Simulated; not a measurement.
# Bi2Ag2K4, r2SCAN: a self-consistent calculation at fixed positions

Program: an electronic-structure code (development build), plane waves with its own PAW datasets. The cell is strained, with displaced atoms. It was generated, and needn't be a real material.

## Input

Lengths are in Å, energies in eV and positions fractional. Keys for the starting density, mixing and convergence are left out.

```yaml
crystal:
  lattice:
    - [5.335335, 4.271241, 0.011048]
    - [5.332353, -4.267484, -0.007796]
    - [-0.001949, -0.014234, -6.43914]
  atoms:
    - { symbol: Bi, position: [0.187733, 0.776273, 0.722215] }
    - { symbol: Bi, position: [0.774479, 0.210216, 0.266064] }
    - { symbol: Ag, position: [0.492381, 0.499035, 0.990817] }
    - { symbol: Ag, position: [0.534706, 0.497378, 0.497235] }
    - { symbol: K, position: [0.689183, 0.971554, 0.766493] }
    - { symbol: K, position: [0.336428, 0.001523, 0.240231] }
    - { symbol: K, position: [0.968578, 0.651722, 0.219842] }
    - { symbol: K, position: [0.055786, 0.322754, 0.72085] }
kpoints:
  mp_grid: { grid: [3, 3, 3], shift: [0.0, 0.5, 0.5] }
magnetization:
  spin_polarized: false
scf:
  occupations: { method: fermi_dirac }
  lower_state_search: "off"
hamiltonian:
  pseudopotentials: { kind: paw }
  xc: r2scan
basis:
  ecutwfc: 500
```

## Result

- Free energy: -46202.8287 eV per cell, -5775.3536 eV per atom (its zero depends on the PAW datasets)
- Energy extrapolated to zero smearing: -46202.8283 eV per cell
- Valence electrons: 104
- k-points at the start of the run: 14
- Spin: not polarised

Electrons near each atom are the smooth valence density's integral over a sphere (radii in Å: Bi 1.40, Ag 1.40, K 1.40). The spheres may overlap, only waves up to 11 Å⁻¹ are summed, and the values aren't ionic charges.

| Atom | Electrons |
|---|---|
| Bi 1 | 12.91 |
| Bi 2 | 12.93 |
| Ag 3 | 17.93 |
| Ag 4 | 17.98 |
| K 5 | 7.83 |
| K 6 | 7.82 |
| K 7 | 7.83 |
| K 8 | 7.84 |

Long-wave Fourier components of the smooth valence density, as the integral over the cell of the density times exp(-iG·r), in electrons:

| h k l | d, Å | Re | Im |
|---|---|---|---|
| 1 0 0 | 6.668 | -19.4 | 3.15 |
| 0 1 0 | 6.664 | -22.0 | 0.52 |
| 0 0 1 | 6.439 | -2.31 | 0.57 |
| 1 1 0 | 5.334 | 38.9 | 1.38 |
| 1 0 -1 | 4.641 | -14.9 | -5.16 |
| 0 1 1 | 4.638 | -11.6 | 0.73 |
| 0 1 -1 | 4.623 | 12.3 | 2.38 |
| 1 0 1 | 4.623 | 11.6 | 0.05 |
| 1 -1 0 | 4.269 | 3.15 | -3.14 |
| 1 1 -1 | 4.109 | 0.44 | 4.87 |
| 1 1 1 | 4.106 | -6.62 | 5.44 |
| 1 -1 -1 | 3.566 | 14.9 | -2.18 |
| 1 -1 1 | 3.551 | -10.9 | 7.37 |
| 2 0 0 | 3.334 | 14.0 | -8.38 |

This state isn't known to be the ground state.
